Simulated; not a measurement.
# Si4Rh4, a composed functional: a self-consistent calculation at fixed positions

Program: an electronic-structure code (development build), plane waves with its own PAW datasets. The cell is a crystal's, with a point defect. It was generated, and needn't be a real material.

## Input

Lengths are in Å, energies in eV and positions fractional. Keys for the starting density, mixing and convergence are left out.

```yaml
crystal:
  lattice:
    - [4.75155, 0.002302, -0.014765]
    - [0.002292, 4.714293, -0.003089]
    - [2.229843, -0.002279, 5.117857]
  atoms:
    - { symbol: Si, position: [0.224376, 0.838271, 0.098568] }
    - { symbol: Rh, position: [0.31126, 0.320516, 0.386448] }
    - { symbol: Rh, position: [0.798433, 0.146872, 0.898743] }
    - { symbol: Rh, position: [0.657101, 0.653608, 0.624408] }
    - { symbol: Rh, position: [0.205572, 0.86144, 0.596836] }
    - { symbol: Si, position: [0.330409, 0.361448, 0.879349] }
    - { symbol: Si, position: [0.801731, 0.125696, 0.395252] }
    - { symbol: Si, position: [0.668869, 0.634194, 0.119356] }
kpoints:
  mp_grid: { grid: [4, 4, 4], shift: [0.0, 0.5, 0.0] }
magnetization:
  spin_polarized: false
scf:
  occupations: { method: fermi_dirac, width: 0.1065 }
  lower_state_search: "off"
hamiltonian:
  pseudopotentials: { kind: paw }
  xc: { exchange: r2scan, correlation: pbe }
basis:
  ecutwfc: 500
```

## Result

- Free energy: -28214.2440 eV per cell, -3526.7805 eV per atom (its zero depends on the PAW datasets)
- Energy extrapolated to zero smearing: -28214.1364 eV per cell
- Valence electrons: 84
- k-points at the start of the run: 32
- Spin: not polarised

Electrons near each atom are the smooth valence density's integral over a sphere (radii in Å: Si 1.40, Rh 1.40). The spheres may overlap, only waves up to 11 Å⁻¹ are summed, and the values aren't ionic charges.

| Atom | Electrons |
|---|---|
| Si 1 | 3.47 |
| Rh 2 | 16.55 |
| Rh 3 | 16.45 |
| Rh 4 | 16.65 |
| Rh 5 | 16.59 |
| Si 6 | 3.80 |
| Si 7 | 3.46 |
| Si 8 | 3.60 |

Long-wave Fourier components of the smooth valence density, as its integral over the cell times exp(-iG·r), in electrons:

| h k l | d, Å | Re | Im |
|---|---|---|---|
| 0 0 1 | 5.125 | -17.5 | 14.4 |
| 0 1 0 | 4.714 | 3.25 | -1.28 |
| 1 0 0 | 4.362 | -5.87 | -1.46 |
| 1 0 1 | 4.258 | -6.21 | 21.0 |
| 0 1 -1 | 3.472 | 18.5 | -18.3 |
| 0 1 1 | 3.467 | -5.40 | -6.01 |
| 1 1 0 | 3.204 | 10.6 | -2.93 |
| 1 -1 0 | 3.199 | 10.7 | 0.51 |
| 1 1 1 | 3.160 | 19.9 | 20.0 |
| 1 -1 1 | 3.159 | -14.7 | 7.19 |
| 1 0 -1 | 2.816 | 17.6 | 14.0 |
| 1 0 2 | 2.733 | 0.64 | 0.39 |
| 0 0 2 | 2.562 | 7.63 | 0.12 |
| 1 1 -1 | 2.419 | -3.07 | -4.57 |

This state isn't known to be the ground state.
